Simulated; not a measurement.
# MnFeTi2O6, r2SCAN: a self-consistent calculation at fixed positions

Program: an electronic-structure code (development build), plane waves with its own PAW datasets. The cell is a crystal's, with a point defect. It was generated, and needn't be a real material.

## Input

Lengths are in Å, energies in eV and positions fractional. Keys for the starting density, mixing and convergence are left out.

```yaml
crystal:
  lattice:
    - [2.586656, 4.455724, -0.017979]
    - [-2.584841, 4.454676, -0.001116]
    - [-2.601006, 1.474367, 4.793975]
  atoms:
    - { symbol: Mn, position: [0.370701, 0.236654, 0.088089] }
    - { symbol: Fe, position: [0.648569, 0.690954, 0.952048] }
    - { symbol: Ti, position: [0.109064, 0.67836, 0.459554] }
    - { symbol: Ti, position: [0.855279, 0.269407, 0.552916] }
    - { symbol: O, position: [0.546495, 0.237961, 0.721914] }
    - { symbol: O, position: [0.235373, 0.827207, 0.724272] }
    - { symbol: O, position: [0.933409, 0.474262, 0.733362] }
    - { symbol: O, position: [0.433153, 0.787808, 0.264728] }
    - { symbol: O, position: [0.793113, 0.181315, 0.250526] }
    - { symbol: O, position: [0.031999, 0.511709, 0.267009] }
kpoints:
  mp_grid: { grid: [4, 5, 4], shift: [0.0, 0.0, 0.0] }
magnetization:
  spin_polarized: false
scf:
  occupations: { method: tetrahedron }
  lower_state_search: "off"
hamiltonian:
  pseudopotentials: { kind: paw }
  xc: r2scan
total_charge: 2
basis:
  ecutwfc: 500
```

## Result

- Free energy: -16835.0849 eV per cell, -1683.5085 eV per atom (its zero depends on the PAW datasets)
- Valence electrons: 89
- k-points at the start of the run: 42
- Spin: not polarised

Electrons near each atom are the smooth valence density's integral over a sphere (radii in Å: Mn 1.40, Fe 1.40, Ti 1.40, O 0.95). The spheres may overlap, only waves up to 11 Å⁻¹ are summed, and the values aren't ionic charges.

| Atom | Electrons |
|---|---|
| Mn 1 | 13.98 |
| Fe 2 | 15.19 |
| Ti 3 | 11.61 |
| Ti 4 | 11.67 |
| O 5 | 5.63 |
| O 6 | 5.62 |
| O 7 | 5.66 |
| O 8 | 5.58 |
| O 9 | 5.67 |
| O 10 | 5.70 |

Long-wave Fourier components of the smooth valence density, as its integral over the cell times exp(-iG·r), in electrons:

| h k l | d, Å | Re | Im |
|---|---|---|---|
| 0 0 1 | 4.789 | 2.30 | -1.89 |
| 0 1 1 | 4.274 | -1.35 | -0.04 |
| 1 0 0 | 4.262 | -1.74 | 3.47 |
| 1 1 0 | 4.260 | -5.34 | -3.91 |
| 1 0 -1 | 3.811 | -17.2 | 1.53 |
| 0 1 0 | 3.790 | -12.1 | -1.20 |
| 1 1 1 | 3.779 | -13.5 | -1.68 |
| 0 1 2 | 2.805 | -25.3 | 0.13 |
| 1 1 -1 | 2.802 | -24.6 | -9.16 |
| 1 0 1 | 2.790 | -26.8 | 2.37 |
| 1 -1 -1 | 2.586 | 20.2 | -3.27 |
| 2 1 0 | 2.576 | 19.9 | 5.06 |
| 1 2 1 | 2.575 | 18.2 | 9.35 |
| 1 0 -2 | 2.426 | 3.37 | 0.94 |

This state isn't known to be the ground state.
